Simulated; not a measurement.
# ZrCs2Cl6, LDA with spin-orbit coupling: a self-consistent calculation at fixed positions

Program: an electronic-structure code (development build), plane waves with its own PAW datasets. The cell is strained, with displaced atoms. It was generated, and needn't be a real material.

## Input

Lengths are in Å, energies in eV and positions fractional. Keys for the starting density, mixing and convergence are left out.

```yaml
crystal:
  lattice:
    - [0.300906, 5.172606, 5.29422]
    - [5.062882, 0.135002, 5.460124]
    - [5.168248, 5.443876, 0.029636]
  atoms:
    - { symbol: Zr, position: [0.013641, 0.005498, 0.993785] }
    - { symbol: Cs, position: [0.24997, 0.248584, 0.256564] }
    - { symbol: Cs, position: [0.744333, 0.747364, 0.749864] }
    - { symbol: Cl, position: [0.765973, 0.242115, 0.232097] }
    - { symbol: Cl, position: [0.237189, 0.760895, 0.235691] }
    - { symbol: Cl, position: [0.235306, 0.759866, 0.769854] }
    - { symbol: Cl, position: [0.755324, 0.237451, 0.769859] }
    - { symbol: Cl, position: [0.241206, 0.230878, 0.762102] }
    - { symbol: Cl, position: [0.770633, 0.765974, 0.232262] }
kpoints:
  mp_grid: { grid: [3, 3, 3], shift: [0.0, 0.0, 0.5] }
magnetization:
  noncollinear: true
  spin_orbit: true
scf:
  occupations: { method: cold, width: 0.0109 }
hamiltonian:
  pseudopotentials: { kind: paw_fr }
  xc: lda
basis:
  ecutwfc: 420
```

## Result

- Free energy: -21378.5293 eV per cell, -2375.3921 eV per atom (its zero depends on the PAW datasets)
- Energy extrapolated to zero smearing: -21378.5293 eV per cell
- Valence electrons: 72
- k-points at the start of the run: 14
- Spin: spinor wavefunctions, with every site's spin moment under 0.01 μB

Electrons near each atom are the smooth valence density's integral over a sphere (radii in Å: Zr 1.40, Cs 1.40, Cl 1.28). The spheres may overlap, only waves up to 11 Å⁻¹ are summed, and the values aren't ionic charges.

| Atom | Electrons |
|---|---|
| Zr 1 | 10.14 |
| Cs 2 | 6.66 |
| Cs 3 | 6.66 |
| Cl 4 | 6.24 |
| Cl 5 | 6.21 |
| Cl 6 | 6.25 |
| Cl 7 | 6.19 |
| Cl 8 | 6.22 |
| Cl 9 | 6.19 |

Long-wave Fourier components of the smooth valence density, as the integral over the cell of the density times exp(-iG·r), in electrons:

| h k l | d, Å | Re | Im |
|---|---|---|---|
| 1 1 1 | 6.170 | 13.5 | -0.71 |
| 0 0 1 | 6.114 | 13.2 | 0.33 |
| 0 1 0 | 5.937 | 12.3 | -0.28 |
| 1 0 0 | 5.693 | 11.9 | -0.75 |
| 1 1 0 | 5.358 | 8.46 | -0.95 |
| 1 0 1 | 5.227 | 8.41 | -0.80 |
| 0 1 1 | 4.951 | 8.42 | 0.43 |
| 0 1 -1 | 3.795 | 7.11 | -0.39 |
| 1 1 2 | 3.748 | 7.10 | -0.07 |
| 1 2 1 | 3.710 | 6.90 | -0.29 |
| 2 1 1 | 3.690 | 6.76 | -1.04 |
| 1 0 -1 | 3.567 | 6.62 | 0.24 |
| 1 -1 0 | 3.458 | 6.22 | -0.87 |
| 2 2 1 | 3.237 | 4.20 | -1.21 |

This state isn't known to be the ground state.
